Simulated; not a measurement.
# Ba2CuWO6, a composed functional: a self-consistent calculation at fixed positions

Program: an electronic-structure code (development build), plane waves with its own PAW datasets. The cell is strained, with displaced atoms. It was generated, and needn't be a real material.

## Input

Lengths are in Å, energies in eV and positions fractional. Keys for the starting density, mixing and convergence are left out.

```yaml
crystal:
  lattice:
    - [-0.018258, 5.509078, 0.005726]
    - [5.499818, -0.018258, -0.001031]
    - [2.74158, 2.740967, -4.261199]
  atoms:
    - { symbol: Ba, position: [0.75184, 0.266477, 0.493282] }
    - { symbol: Ba, position: [0.243354, 0.779076, 0.493702] }
    - { symbol: Cu, position: [0.018574, 0.991428, 0.993354] }
    - { symbol: W, position: [0.489868, 0.534167, 0.993275] }
    - { symbol: O, position: [0.229897, 0.259271, 0.01712] }
    - { symbol: O, position: [0.255091, 0.770715, 0.996313] }
    - { symbol: O, position: [0.7763, 0.742004, 0.997735] }
    - { symbol: O, position: [0.717941, 0.259452, 0.988225] }
    - { symbol: O, position: [0.280069, 0.278771, 0.464007] }
    - { symbol: O, position: [0.729144, 0.708826, 0.566373] }
kpoints:
  mp_grid: { grid: [2, 2, 3], shift: [0, 0, 0] }
magnetization:
  spin_polarized: false
scf:
  occupations: { method: gaussian, width: 0.0349 }
hamiltonian:
  pseudopotentials: { kind: paw }
  xc:
    exchange: pbe
    correlation: pbe
    exx: { coeff: 0.179, omega: 0.247 }
total_charge: -2
basis:
  ecutwfc: 420
```

## Result

The hybrid ran on the mesh above. Its free energy and density were then corrected to a 4×4×4 mesh, by adding the change that a PBE run showed between the two meshes.

- Free energy: -32298.0276 eV per cell, -3229.8028 eV per atom (its zero depends on the PAW datasets)
- Valence electrons: 91
- k-points at the start of the run: 8
- Spin: not polarised

Electrons near each atom are the smooth valence density's integral over a sphere (radii in Å: Ba 1.40, Cu 1.40, W 1.40, O 0.95). The spheres may overlap, only waves up to 11 Å⁻¹ are summed, and the values aren't ionic charges.

| Atom | Electrons |
|---|---|
| Ba 1 | 7.53 |
| Ba 2 | 7.53 |
| Cu 3 | 19.62 |
| W 4 | 13.89 |
| O 5 | 5.81 |
| O 6 | 5.94 |
| O 7 | 5.84 |
| O 8 | 5.80 |
| O 9 | 5.79 |
| O 10 | 5.88 |

Long-wave Fourier components of the smooth valence density, as its integral over the cell times exp(-iG·r), in electrons:

| h k l | d, Å | Re | Im |
|---|---|---|---|
| 1 0 0 | 4.632 | 5.43 | -2.64 |
| 1 0 1 | 4.623 | 3.97 | -2.29 |
| 0 1 1 | 4.623 | 4.49 | 3.41 |
| 0 1 0 | 4.621 | 4.73 | 2.71 |
| 0 0 1 | 4.263 | 26.2 | 1.60 |
| 1 -1 0 | 3.905 | 25.1 | -4.48 |
| 1 1 1 | 3.879 | 25.2 | -0.21 |
| 1 -1 -1 | 2.882 | 18.3 | -1.75 |
| 1 -1 1 | 2.877 | 19.0 | 0.39 |
| 1 1 0 | 2.871 | 19.0 | -2.68 |
| 1 1 2 | 2.868 | 18.9 | 2.88 |
| 2 0 1 | 2.755 | 18.2 | -3.57 |
| 0 2 1 | 2.750 | 17.2 | -0.28 |
| 1 0 -1 | 2.528 | 11.9 | -1.96 |

This state isn't known to be the ground state.
